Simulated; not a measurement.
# ZnAs2O6, r2SCAN: a self-consistent calculation at fixed positions

Program: an electronic-structure code (development build), plane waves with its own PAW datasets. The cell is a known structure type with other elements put in, at an estimated volume. It was generated, and needn't be a real material.

## Input

Lengths are in Å, energies in eV and positions fractional. Keys for the starting density, mixing and convergence are left out.

```yaml
crystal:
  lattice:
    - [4.716466, 0.0, 0.0]
    - [-2.358233, 4.084583, 0.0]
    - [0.0, 0.0, 4.847841]
  atoms:
    - { symbol: Zn, position: [0.0, 0.0, 0.0] }
    - { symbol: As, position: [0.3333, 0.6667, 0.5] }
    - { symbol: As, position: [0.6667, 0.3333, 0.5] }
    - { symbol: O, position: [0.38, 0.0, 0.2955] }
    - { symbol: O, position: [0.0, 0.38, 0.2955] }
    - { symbol: O, position: [0.62, 0.62, 0.2955] }
    - { symbol: O, position: [0.0, 0.62, 0.7045] }
    - { symbol: O, position: [0.62, 0.0, 0.7045] }
    - { symbol: O, position: [0.38, 0.38, 0.7045] }
kpoints:
  mp_grid: { grid: [5, 5, 4], shift: [0.0, 0.0, 0.0] }
magnetization:
  spin_polarized: false
scf:
  occupations: { method: tetrahedron }
  lower_state_search: "off"
hamiltonian:
  pseudopotentials: { kind: paw }
  xc: r2scan
basis:
  ecutwfc: 500
```

## Result

- Free energy: -16462.5082 eV per cell, -1829.1676 eV per atom (its zero depends on the PAW datasets)
- Valence electrons: 78
- k-points at the start of the run: 33
- Spin: not polarised

Electrons near each atom are the smooth valence density's integral over a sphere (radii in Å: Zn 1.40, As 1.40, O 0.95). The spheres may overlap, only waves up to 11 Å⁻¹ are summed, and the values aren't ionic charges.

| Atom | Electrons |
|---|---|
| Zn 1 | 10.77 |
| As 2 | 17.18 |
| As 3 | 17.18 |
| O 4 | 5.91 |
| O 5 | 5.91 |
| O 6 | 5.91 |
| O 7 | 5.91 |
| O 8 | 5.91 |
| O 9 | 5.91 |

Long-wave Fourier components of the smooth valence density, as its integral over the cell times exp(-iG·r), in electrons:

| h k l | d, Å | Re | Im |
|---|---|---|---|
| 0 0 1 | 4.848 | -23.6 | 0.00 |
| 0 1 0 | 4.085 | -6.67 | 0.00 |
| 1 0 0 | 4.085 | -6.67 | 0.00 |
| 1 -1 0 | 4.085 | -6.68 | 0.00 |
| 0 1 1 | 3.124 | 19.6 | 0.00 |
| 0 1 -1 | 3.124 | 19.6 | 0.00 |
| 1 0 1 | 3.124 | 19.6 | 0.00 |
| 1 0 -1 | 3.124 | 19.6 | 0.00 |
| 1 -1 1 | 3.124 | 19.6 | 0.00 |
| 1 -1 -1 | 3.124 | 19.6 | 0.00 |
| 0 0 2 | 2.424 | 5.25 | 0.00 |
| 1 1 0 | 2.358 | 13.4 | 0.00 |
| 1 -2 0 | 2.358 | 13.4 | 0.00 |
| 2 -1 0 | 2.358 | 13.4 | 0.00 |

This state isn't known to be the ground state.
